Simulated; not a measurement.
# YCl2Pt2, PBEsol: a self-consistent calculation at fixed positions

Program: an electronic-structure code (development build), plane waves with its own PAW datasets. The cell is a known structure type with other elements put in, then strained and with its atoms displaced. It was generated, and needn't be a real material.

## Input

Lengths are in Å, energies in eV and positions fractional. Keys for the starting density, mixing and convergence are left out.

```yaml
crystal:
  lattice:
    - [0.093584, 4.485252, 0.004604]
    - [4.531062, 0.093584, 0.035223]
    - [2.270784, 2.283988, -5.326196]
  atoms:
    - { symbol: "Y", position: [0.969758, 0.986986, 0.013457] }
    - { symbol: Cl, position: [0.392367, 0.356763, 0.25499] }
    - { symbol: Cl, position: [0.620268, 0.602119, 0.751418] }
    - { symbol: Pt, position: [0.764487, 0.208563, 0.506428] }
    - { symbol: Pt, position: [0.280524, 0.77109, 0.488455] }
kpoints:
  mp_grid: { grid: [4, 4, 4], shift: [0.5, 0.5, 0.0] }
magnetization:
  spin_polarized: false
scf:
  occupations: { method: methfessel_paxton, width: 0.068 }
  lower_state_search: "off"
hamiltonian:
  pseudopotentials: { kind: paw }
  xc: pbesol
basis:
  ecutwfc: 420
```

## Result

- Free energy: -30683.6482 eV per cell, -6136.7296 eV per atom (its zero depends on the PAW datasets)
- Energy extrapolated to zero smearing: -30683.6481 eV per cell
- Valence electrons: 61
- k-points at the start of the run: 32
- Spin: not polarised

Electrons near each atom are the smooth valence density's integral over a sphere (radii in Å: Y 1.40, Cl 1.28, Pt 1.40). The spheres may overlap, only waves up to 11 Å⁻¹ are summed, and the values aren't ionic charges.

| Atom | Electrons |
|---|---|
| Y 1 | 8.55 |
| Cl 2 | 6.25 |
| Cl 3 | 6.22 |
| Pt 4 | 16.81 |
| Pt 5 | 16.83 |

Long-wave Fourier components of the smooth valence density, as its integral over the cell times exp(-iG·r), in electrons:

| h k l | d, Å | Re | Im |
|---|---|---|---|
| 0 0 1 | 5.346 | -22.5 | -1.19 |
| 0 1 0 | 4.193 | 5.46 | 0.02 |
| 0 1 1 | 4.146 | -3.47 | -1.07 |
| 1 0 0 | 4.136 | -1.82 | 1.83 |
| 1 0 1 | 4.131 | 0.46 | 1.12 |
| 1 1 1 | 3.254 | -9.73 | 3.01 |
| 1 -1 0 | 3.121 | -9.34 | 3.95 |
| 0 1 -1 | 2.822 | 3.77 | 1.18 |
| 1 1 0 | 2.795 | 24.8 | -0.20 |
| 1 0 -1 | 2.792 | 10.6 | 0.85 |
| 1 0 2 | 2.787 | 10.5 | -0.44 |
| 0 1 2 | 2.780 | 10.6 | 0.11 |
| 1 1 2 | 2.764 | 23.9 | -0.42 |
| 1 -1 1 | 2.707 | 23.1 | -3.41 |

This state isn't known to be the ground state.
